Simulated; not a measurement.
# Fe2O2Br2, PBEsol: a self-consistent calculation at fixed positions

Program: an electronic-structure code (development build), plane waves with its own PAW datasets. The cell is a known structure type with other elements put in, at an estimated volume. It was generated, and needn't be a real material.

## Input

Lengths are in Å, energies in eV and positions fractional. Keys for the starting density, mixing and convergence are left out.

```yaml
crystal:
  lattice:
    - [3.909774, 0.0, 0.0]
    - [0.0, 3.440601, 0.0]
    - [0.0, 0.0, 7.975938]
  atoms:
    - { symbol: Fe, position: [0.0, 0.5, 0.097] }
    - { symbol: Fe, position: [0.5, 0.0, 0.903] }
    - { symbol: O, position: [0.0, 0.0, 0.917] }
    - { symbol: O, position: [0.5, 0.5, 0.083] }
    - { symbol: Br, position: [0.0, 0.0, 0.305] }
    - { symbol: Br, position: [0.5, 0.5, 0.695] }
kpoints:
  mp_grid: { grid: [5, 5, 3], shift: [0.0, 0.0, 0.0] }
magnetization:
  spin_polarized: false
scf:
  occupations: { method: fermi_dirac, width: 0.0147 }
  lower_state_search: "off"
hamiltonian:
  pseudopotentials: { kind: paw }
  xc: pbesol
basis:
  ecutwfc: 420
```

## Result

- Free energy: -15490.1688 eV per cell, -2581.6948 eV per atom (its zero depends on the PAW datasets)
- Energy extrapolated to zero smearing: -15490.1635 eV per cell
- Valence electrons: 58
- k-points at the start of the run: 18
- Spin: not polarised

Electrons near each atom are the smooth valence density's integral over a sphere (radii in Å: Fe 1.40, O 0.95, Br 1.40). The spheres may overlap, only waves up to 11 Å⁻¹ are summed, and the values aren't ionic charges.

| Atom | Electrons |
|---|---|
| Fe 1 | 15.88 |
| Fe 2 | 15.88 |
| O 3 | 5.54 |
| O 4 | 5.54 |
| Br 5 | 6.08 |
| Br 6 | 6.08 |

Long-wave Fourier components of the smooth valence density, as its integral over the cell times exp(-iG·r), in electrons:

| h k l | d, Å | Re | Im |
|---|---|---|---|
| 0 0 1 | 7.976 | 30.5 | 0.00 |
| 0 0 2 | 3.988 | 7.31 | 0.00 |
| 1 0 1 | 3.511 | 0.00 | -16.0 |
| 1 0 -1 | 3.511 | 0.00 | 16.0 |
| 0 1 1 | 3.159 | 0.00 | 12.0 |
| 0 1 -1 | 3.159 | 0.00 | -12.0 |
| 1 0 2 | 2.792 | 0.00 | -10.3 |
| 1 0 -2 | 2.792 | 0.00 | 10.3 |
| 0 0 3 | 2.659 | -1.68 | 0.00 |
| 0 1 2 | 2.605 | 0.00 | 29.0 |
| 0 1 -2 | 2.605 | 0.00 | -29.0 |
| 1 1 0 | 2.583 | -8.79 | 0.00 |
| 1 -1 0 | 2.583 | -8.79 | 0.00 |
| 1 1 1 | 2.457 | -11.0 | 0.00 |

This state isn't known to be the ground state.
